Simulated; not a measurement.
# Cl2Gd2H2, PBE: a self-consistent calculation at fixed positions

Program: an electronic-structure code (development build), plane waves with its own PAW datasets. The cell is a known structure type with other elements put in, then strained and with its atoms displaced. It was generated, and needn't be a real material.

## Input

Lengths are in Å, energies in eV and positions fractional. Keys for the starting density, mixing and convergence are left out.

```yaml
crystal:
  lattice:
    - [4.044962, 0.034131, -0.009054]
    - [0.034071, 3.975857, -0.017372]
    - [1.605232, -0.015255, 6.886158]
  atoms:
    - { symbol: Cl, position: [0.932542, 0.229413, 0.232698] }
    - { symbol: Cl, position: [0.091467, 0.743298, 0.770594] }
    - { symbol: Gd, position: [0.506125, 0.261834, 0.817481] }
    - { symbol: Gd, position: [0.537288, 0.734473, 0.165276] }
    - { symbol: H, position: [0.678671, 0.214243, 0.37707] }
    - { symbol: H, position: [0.327849, 0.749279, 0.617645] }
kpoints:
  mp_grid: { grid: [5, 5, 3], shift: [0.0, 0.5, 0.0] }
magnetization:
  spin_polarized: false
scf:
  occupations: { method: fermi_dirac }
  lower_state_search: "off"
hamiltonian:
  pseudopotentials: { kind: paw }
  xc: pbe
basis:
  ecutwfc: 420
```

## Result

- Free energy: -20840.0626 eV per cell, -3473.3438 eV per atom (its zero depends on the PAW datasets)
- Energy extrapolated to zero smearing: -20839.3136 eV per cell
- Valence electrons: 52
- k-points at the start of the run: 38
- Spin: not polarised

Electrons near each atom are the smooth valence density's integral over a sphere (radii in Å: Cl 1.28, Gd 1.40, H 0.66). The spheres may overlap, only waves up to 11 Å⁻¹ are summed, and the values aren't ionic charges.

| Atom | Electrons |
|---|---|
| Cl 1 | 6.55 |
| Cl 2 | 6.57 |
| Gd 3 | 16.05 |
| Gd 4 | 16.05 |
| H 5 | 0.82 |
| H 6 | 0.82 |

Long-wave Fourier components of the smooth valence density, as its integral over the cell times exp(-iG·r), in electrons:

| h k l | d, Å | Re | Im |
|---|---|---|---|
| 0 0 1 | 6.889 | 14.8 | 0.75 |
| 0 1 0 | 3.975 | -1.66 | 0.02 |
| 1 0 0 | 3.941 | -18.2 | 2.91 |
| 1 0 1 | 3.810 | -2.75 | 0.33 |
| 0 1 -1 | 3.456 | -12.8 | 1.80 |
| 0 0 2 | 3.445 | -21.1 | -1.29 |
| 0 1 1 | 3.431 | 10.7 | 0.52 |
| 1 0 -1 | 3.131 | -14.9 | 2.51 |
| 1 0 2 | 2.942 | 7.44 | 0.08 |
| 1 1 0 | 2.825 | 3.88 | 0.16 |
| 1 -1 0 | 2.773 | -0.04 | 0.04 |
| 1 1 1 | 2.769 | -22.6 | 1.24 |
| 1 -1 1 | 2.733 | 23.9 | -2.64 |
| 0 1 -2 | 2.614 | -14.2 | 1.40 |

This state isn't known to be the ground state.
